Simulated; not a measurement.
# Cr4Si2O8, PBE: a self-consistent calculation at fixed positions

Program: an electronic-structure code (development build), plane waves with its own PAW datasets. The cell is a known structure type with other elements put in, at an estimated volume. It was generated, and needn't be a real material.

## Input

Lengths are in Å, energies in eV and positions fractional. Keys for the starting density, mixing and convergence are left out.

```yaml
crystal:
  lattice:
    - [0.0, 4.102139, 4.102139]
    - [4.102139, 0.0, 4.102139]
    - [4.102139, 4.102139, 0.0]
  atoms:
    - { symbol: Cr, position: [0.5, 0.5, 0.5] }
    - { symbol: Cr, position: [0.0, 0.5, 0.5] }
    - { symbol: Cr, position: [0.5, 0.5, 0.0] }
    - { symbol: Cr, position: [0.5, 0.0, 0.5] }
    - { symbol: Si, position: [0.125, 0.125, 0.125] }
    - { symbol: Si, position: [0.875, 0.875, 0.875] }
    - { symbol: O, position: [0.2434, 0.2434, 0.2434] }
    - { symbol: O, position: [0.2302, 0.7566, 0.7566] }
    - { symbol: O, position: [0.2434, 0.2434, 0.7698] }
    - { symbol: O, position: [0.7566, 0.2302, 0.7566] }
    - { symbol: O, position: [0.7698, 0.2434, 0.2434] }
    - { symbol: O, position: [0.7566, 0.7566, 0.7566] }
    - { symbol: O, position: [0.2434, 0.7698, 0.2434] }
    - { symbol: O, position: [0.7566, 0.7566, 0.2302] }
kpoints:
  mp_grid: { grid: [4, 4, 4], shift: [0.0, 0.0, 0.0] }
magnetization:
  spin_polarized: false
scf:
  occupations: { method: fermi_dirac, width: 0.0105 }
  lower_state_search: "off"
hamiltonian:
  pseudopotentials: { kind: paw }
  xc: pbe
basis:
  ecutwfc: 420
```

## Result

- Free energy: -19325.2835 eV per cell, -1380.3774 eV per atom (its zero depends on the PAW datasets)
- Energy extrapolated to zero smearing: -19325.2807 eV per cell
- Valence electrons: 112
- k-points at the start of the run: 8
- Spin: not polarised

Electrons near each atom are the smooth valence density's integral over a sphere (radii in Å: Cr 1.40, Si 1.40, O 0.95). The spheres may overlap, only waves up to 11 Å⁻¹ are summed, and the values aren't ionic charges.

| Atom | Electrons |
|---|---|
| Cr 1 | 13.63 |
| Cr 2 | 13.63 |
| Cr 3 | 13.63 |
| Cr 4 | 13.63 |
| Si 5 | 6.33 |
| Si 6 | 6.33 |
| O 7 | 5.82 |
| O 8 | 5.82 |
| O 9 | 5.82 |
| O 10 | 5.82 |
| O 11 | 5.82 |
| O 12 | 5.82 |
| O 13 | 5.82 |
| O 14 | 5.82 |

Long-wave Fourier components of the smooth valence density, as its integral over the cell times exp(-iG·r), in electrons:

| h k l | d, Å | Re | Im |
|---|---|---|---|
| 0 0 1 | 4.737 | -17.5 | 0.00 |
| 0 1 0 | 4.737 | -17.5 | 0.00 |
| 1 0 0 | 4.737 | -17.5 | 0.00 |
| 1 1 1 | 4.737 | 17.5 | 0.00 |
| 0 1 -1 | 2.901 | 1.92 | 0.00 |
| 1 0 -1 | 2.901 | 1.92 | 0.00 |
| 1 1 2 | 2.901 | -1.92 | 0.00 |
| 1 2 1 | 2.901 | -1.92 | 0.00 |
| 1 -1 0 | 2.901 | 1.92 | 0.00 |
| 2 1 1 | 2.901 | -1.92 | 0.00 |
| 0 1 2 | 2.474 | -17.6 | 0.00 |
| 0 2 1 | 2.474 | -17.6 | 0.00 |
| 1 0 2 | 2.474 | -17.6 | 0.00 |
| 1 1 -1 | 2.474 | 17.6 | 0.00 |

This state isn't known to be the ground state.
